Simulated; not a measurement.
# Pr4Sn2Zn10, PBE: a self-consistent calculation at fixed positions

Program: an electronic-structure code (development build), plane waves with its own PAW datasets. The cell is a crystal's, with a point defect. It was generated, and needn't be a real material.

## Input

Lengths are in Å, energies in eV and positions fractional. Keys for the starting density, mixing and convergence are left out.

```yaml
crystal:
  lattice:
    - [4.278549, 0.051715, 0.008968]
    - [2.043577, -8.012538, 0.059208]
    - [-0.018183, 0.059961, -8.850282]
  atoms:
    - { symbol: Pr, position: [0.812946, 0.412183, 0.762604] }
    - { symbol: Pr, position: [0.195475, 0.58003, 0.247905] }
    - { symbol: Pr, position: [0.983636, 0.995447, 0.99857] }
    - { symbol: Pr, position: [0.9827, 0.000717, 0.495489] }
    - { symbol: Sn, position: [0.423693, 0.116387, 0.736023] }
    - { symbol: Zn, position: [0.598574, 0.888587, 0.269523] }
    - { symbol: Zn, position: [0.172356, 0.634301, 0.894257] }
    - { symbol: Zn, position: [0.806515, 0.357521, 0.381787] }
    - { symbol: Sn, position: [0.826186, 0.366909, 0.11781] }
    - { symbol: Zn, position: [0.174732, 0.609833, 0.599079] }
    - { symbol: Zn, position: [0.363526, 0.312768, 0.983181] }
    - { symbol: Zn, position: [0.65985, 0.676771, 0.480677] }
    - { symbol: Zn, position: [0.650946, 0.691993, 0.007194] }
    - { symbol: Zn, position: [0.349012, 0.317555, 0.515951] }
    - { symbol: Zn, position: [0.629964, 0.77705, 0.766568] }
    - { symbol: Zn, position: [0.374385, 0.201095, 0.270406] }
kpoints:
  mp_grid: { grid: [4, 3, 2], shift: [0.5, 0.5, 0.5] }
magnetization:
  spin_polarized: false
scf:
  occupations: { method: fermi_dirac }
  lower_state_search: "off"
hamiltonian:
  pseudopotentials: { kind: paw }
  xc: pbe
basis:
  ecutwfc: 420
```

## Result

- Free energy: -72978.3918 eV per cell, -4561.1495 eV per atom (its zero depends on the PAW datasets)
- Energy extrapolated to zero smearing: -72977.5003 eV per cell
- Valence electrons: 200
- k-points at the start of the run: 12
- Spin: not polarised

Electrons near each atom are the smooth valence density's integral over a sphere (radii in Å: Pr 1.40, Sn 1.40, Zn 1.40). The spheres may overlap, only waves up to 11 Å⁻¹ are summed, and the values aren't ionic charges.

| Atom | Electrons |
|---|---|
| Pr 1 | 10.56 |
| Pr 2 | 10.58 |
| Pr 3 | 10.41 |
| Pr 4 | 10.42 |
| Sn 5 | 12.53 |
| Zn 6 | 11.35 |
| Zn 7 | 11.61 |
| Zn 8 | 11.75 |
| Sn 9 | 12.75 |
| Zn 10 | 11.54 |
| Zn 11 | 11.66 |
| Zn 12 | 11.50 |
| Zn 13 | 11.65 |
| Zn 14 | 11.68 |
| Zn 15 | 11.47 |
| Zn 16 | 11.51 |

Long-wave Fourier components of the smooth valence density, as its integral over the cell times exp(-iG·r), in electrons:

| h k l | d, Å | Re | Im |
|---|---|---|---|
| 0 0 1 | 8.850 | -0.81 | -0.95 |
| 0 1 0 | 8.036 | -23.4 | -3.79 |
| 0 1 -1 | 5.990 | 11.2 | 3.23 |
| 0 1 1 | 5.909 | -14.0 | 2.89 |
| 0 0 2 | 4.425 | 7.04 | 8.24 |
| 1 0 0 | 4.159 | -14.8 | 4.51 |
| 1 1 0 | 4.109 | -23.8 | 4.18 |
| 0 2 0 | 4.018 | -19.7 | -1.85 |
| 0 1 -2 | 3.899 | -6.70 | 1.01 |
| 0 1 2 | 3.854 | -14.3 | 5.04 |
| 1 0 -1 | 3.765 | -5.56 | 2.99 |
| 1 0 1 | 3.763 | 9.34 | 1.19 |
| 1 1 -1 | 3.738 | 7.03 | -0.26 |
| 1 1 1 | 3.716 | -2.37 | -4.37 |

This state isn't known to be the ground state.
